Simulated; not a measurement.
# HoAs, a composed functional: a self-consistent calculation at fixed positions

Program: an electronic-structure code (development build), plane waves with its own PAW datasets. The cell is a known structure type with other elements put in, at an estimated volume. It was generated, and needn't be a real material.

## Input

Lengths are in Å, energies in eV and positions fractional. Keys for the starting density, mixing and convergence are left out.

```yaml
crystal:
  lattice:
    - [0.0, 2.911866, 2.911866]
    - [2.911866, 0.0, 2.911866]
    - [2.911866, 2.911866, 0.0]
  atoms:
    - { symbol: Ho, position: [0.0, 0.0, 0.0], spin: 4.0 }
    - { symbol: As, position: [0.5, 0.5, 0.5] }
kpoints:
  mp_grid: { grid: [5, 5, 5], shift: [0, 0, 0] }
magnetization:
  spin_polarized: true
scf:
  occupations: { method: gaussian, width: 0.0552 }
hamiltonian:
  pseudopotentials: { kind: paw }
  xc:
    exchange: pbe
    correlation: pbe
    exx: [{ coeff: 0.4, omega: 0.836 }, { coeff: 0.04 }]
basis:
  ecutwfc: 420
```

## Result

- Free energy: -16181.1874 eV per cell, -8090.5937 eV per atom (its zero depends on the PAW datasets)
- Energy extrapolated to zero smearing: -16181.1874 eV per cell
- Valence electrons: 36
- k-points at the start of the run: 10
- Spin: collinear
- Total spin moment of the cell: about 4.1 μB

Electrons near each atom are the smooth valence density's integral over a sphere (radii in Å: Ho 1.40, As 1.40). The spheres may overlap, only waves up to 11 Å⁻¹ are summed, and the values aren't ionic charges. The spin moments are the program's own, from other spheres that don't overlap.

| Atom | Electrons | Spin moment, μB |
|---|---|---|
| Ho 1 | 18.66 | 4.04 |
| As 2 | 14.23 | -0.04 |

Long-wave Fourier components of the smooth valence density, as its integral over the cell times exp(-iG·r), in electrons:

| h k l | d, Å | Re | Im |
|---|---|---|---|
| 0 0 1 | 3.362 | 3.48 | 0.00 |
| 0 1 0 | 3.362 | 3.48 | 0.00 |
| 1 0 0 | 3.362 | 3.48 | 0.00 |
| 1 1 1 | 3.362 | 3.48 | 0.00 |
| 0 1 1 | 2.912 | 23.0 | 0.00 |
| 1 0 1 | 2.912 | 23.0 | 0.00 |
| 1 1 0 | 2.912 | 23.0 | 0.00 |
| 0 1 -1 | 2.059 | 16.9 | 0.00 |
| 1 0 -1 | 2.059 | 16.9 | 0.00 |
| 1 1 2 | 2.059 | 16.9 | 0.00 |
| 1 2 1 | 2.059 | 16.9 | 0.00 |
| 1 -1 0 | 2.059 | 16.9 | 0.00 |
| 2 1 1 | 2.059 | 16.9 | 0.00 |
| 0 1 2 | 1.756 | 1.68 | 0.00 |

This state isn't known to be the ground state. An open f shell has many self-consistent states, and a run often ends in a higher one.
